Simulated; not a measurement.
# Pd4As4S4, LDA: a self-consistent calculation at fixed positions

Program: an electronic-structure code (development build), plane waves with its own PAW datasets. The cell is strained, with displaced atoms. It was generated, and needn't be a real material.

## Input

Lengths are in Å, energies in eV and positions fractional. Keys for the starting density, mixing and convergence are left out.

```yaml
crystal:
  lattice:
    - [5.93516, -0.08963, -0.125116]
    - [-0.08963, 5.983214, -0.017538]
    - [-0.125116, -0.017538, 6.136526]
  atoms:
    - { symbol: Pd, position: [0.993166, 0.950359, 0.023439] }
    - { symbol: Pd, position: [0.46728, 0.94792, 0.520038] }
    - { symbol: Pd, position: [0.441317, 0.541378, 0.992676] }
    - { symbol: Pd, position: [0.029761, 0.506401, 0.471057] }
    - { symbol: As, position: [0.597622, 0.622021, 0.619408] }
    - { symbol: As, position: [0.858982, 0.419546, 0.206206] }
    - { symbol: As, position: [0.153303, 0.888254, 0.431418] }
    - { symbol: As, position: [0.362351, 0.118342, 0.886817] }
    - { symbol: S, position: [0.363996, 0.38795, 0.375576] }
    - { symbol: S, position: [0.070267, 0.652806, 0.897756] }
    - { symbol: S, position: [0.881067, 0.128361, 0.549894] }
    - { symbol: S, position: [0.614643, 0.917647, 0.122721] }
kpoints:
  mp_grid: { grid: [3, 3, 3], shift: [0.5, 0.0, 0.5] }
magnetization:
  spin_polarized: false
scf:
  occupations: { method: fermi_dirac }
  lower_state_search: "off"
hamiltonian:
  pseudopotentials: { kind: paw }
  xc: lda
basis:
  ecutwfc: 420
```

## Result

- Free energy: -49948.5684 eV per cell, -4162.3807 eV per atom (its zero depends on the PAW datasets)
- Energy extrapolated to zero smearing: -49948.4837 eV per cell
- Valence electrons: 156
- k-points at the start of the run: 14
- Spin: not polarised

Electrons near each atom are the smooth valence density's integral over a sphere (radii in Å: Pd 1.40, As 1.40, S 1.32). The spheres may overlap, only waves up to 11 Å⁻¹ are summed, and the values aren't ionic charges.

| Atom | Electrons |
|---|---|
| Pd 1 | 17.67 |
| Pd 2 | 18.11 |
| Pd 3 | 17.33 |
| Pd 4 | 18.16 |
| As 5 | 14.19 |
| As 6 | 14.73 |
| As 7 | 15.07 |
| As 8 | 13.94 |
| S 9 | 5.39 |
| S 10 | 5.69 |
| S 11 | 5.29 |
| S 12 | 5.31 |

Long-wave Fourier components of the smooth valence density, as its integral over the cell times exp(-iG·r), in electrons:

| h k l | d, Å | Re | Im |
|---|---|---|---|
| 0 0 1 | 6.132 | -8.54 | -5.50 |
| 0 1 0 | 5.981 | -1.26 | 16.9 |
| 1 0 0 | 5.929 | -1.28 | -13.6 |
| 1 0 -1 | 4.354 | -8.40 | 22.7 |
| 0 1 -1 | 4.296 | 6.44 | -16.5 |
| 1 -1 0 | 4.276 | -3.70 | -11.8 |
| 0 1 1 | 4.267 | -1.95 | -2.48 |
| 1 0 1 | 4.177 | 3.93 | -21.4 |
| 1 1 0 | 4.149 | 0.77 | -17.2 |
| 1 -1 -1 | 3.550 | 34.3 | -16.6 |
| 1 1 -1 | 3.491 | 23.0 | 22.5 |
| 1 -1 1 | 3.467 | 32.3 | 11.6 |
| 1 1 1 | 3.384 | 21.7 | 11.0 |
| 0 0 2 | 3.066 | 48.6 | 2.40 |

This state isn't known to be the ground state.
